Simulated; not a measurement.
# Ru2Cr4Se8, a composed functional: a self-consistent calculation at fixed positions

Program: an electronic-structure code (development build), plane waves with its own PAW datasets. The cell is a known structure type with other elements put in, then strained and with its atoms displaced. It was generated, and needn't be a real material.

## Input

Lengths are in Å, energies in eV and positions fractional. Keys for the starting density, mixing and convergence are left out.

```yaml
crystal:
  lattice:
    - [0.110142, 5.196298, 4.84211]
    - [5.184109, 0.111838, 4.840414]
    - [5.228706, 5.239198, 0.067241]
  atoms:
    - { symbol: Ru, position: [7.9e-05, 0.005368, 0.009797] }
    - { symbol: Ru, position: [0.248449, 0.255044, 0.249771] }
    - { symbol: Cr, position: [0.637306, 0.618123, 0.623048] }
    - { symbol: Cr, position: [0.134795, 0.621594, 0.623961] }
    - { symbol: Cr, position: [0.617805, 0.625646, 0.124337] }
    - { symbol: Cr, position: [0.620064, 0.139188, 0.61819] }
    - { symbol: Se, position: [0.392417, 0.385452, 0.374044] }
    - { symbol: Se, position: [0.39536, 0.858268, 0.879856] }
    - { symbol: Se, position: [0.384245, 0.38672, 0.845233] }
    - { symbol: Se, position: [0.866476, 0.391909, 0.873589] }
    - { symbol: Se, position: [0.855314, 0.379009, 0.386327] }
    - { symbol: Se, position: [0.871042, 0.867179, 0.869681] }
    - { symbol: Se, position: [0.379765, 0.852049, 0.385077] }
    - { symbol: Se, position: [0.862335, 0.872259, 0.404166] }
kpoints:
  mp_grid: { grid: [3, 3, 3], shift: [0.0, 0.0, 0.0] }
magnetization:
  spin_polarized: false
scf:
  occupations: { method: tetrahedron }
  lower_state_search: "off"
hamiltonian:
  pseudopotentials: { kind: paw }
  xc: { exchange: { rpbe: 0.88, pbe: 0.12 }, correlation: pbe }
basis:
  ecutwfc: 420
```

## Result

- Free energy: -69090.6952 eV per cell, -4935.0497 eV per atom (its zero depends on the PAW datasets)
- Valence electrons: 216
- k-points at the start of the run: 14
- Spin: not polarised

Electrons near each atom are the smooth valence density's integral over a sphere (radii in Å: Ru 1.40, Cr 1.40, Se 1.40). The spheres may overlap, only waves up to 11 Å⁻¹ are summed, and the values aren't ionic charges.

| Atom | Electrons |
|---|---|
| Ru 1 | 15.55 |
| Ru 2 | 15.47 |
| Cr 3 | 13.65 |
| Cr 4 | 13.65 |
| Cr 5 | 13.74 |
| Cr 6 | 13.66 |
| Se 7 | 15.39 |
| Se 8 | 15.36 |
| Se 9 | 15.37 |
| Se 10 | 15.43 |
| Se 11 | 15.43 |
| Se 12 | 15.20 |
| Se 13 | 15.36 |
| Se 14 | 15.38 |

Long-wave Fourier components of the smooth valence density, as its integral over the cell times exp(-iG·r), in electrons:

| h k l | d, Å | Re | Im |
|---|---|---|---|
| 1 1 1 | 5.919 | -9.38 | -11.0 |
| 0 0 1 | 5.811 | -9.23 | 7.43 |
| 1 0 0 | 5.756 | -10.0 | 9.21 |
| 0 1 0 | 5.753 | -11.3 | 7.72 |
| 1 0 1 | 5.160 | 0.08 | -0.75 |
| 0 1 1 | 5.149 | 0.54 | -0.64 |
| 1 1 0 | 4.807 | 4.91 | -0.44 |
| 1 1 2 | 3.700 | 23.5 | -3.98 |
| 1 -1 0 | 3.591 | 23.0 | 1.00 |
| 2 1 1 | 3.541 | 22.8 | 4.30 |
| 1 2 1 | 3.537 | 22.6 | -0.85 |
| 0 1 -1 | 3.494 | 22.6 | 2.98 |
| 1 0 -1 | 3.491 | 22.6 | -1.89 |
| 2 1 2 | 3.131 | 20.2 | -23.9 |

This state isn't known to be the ground state.
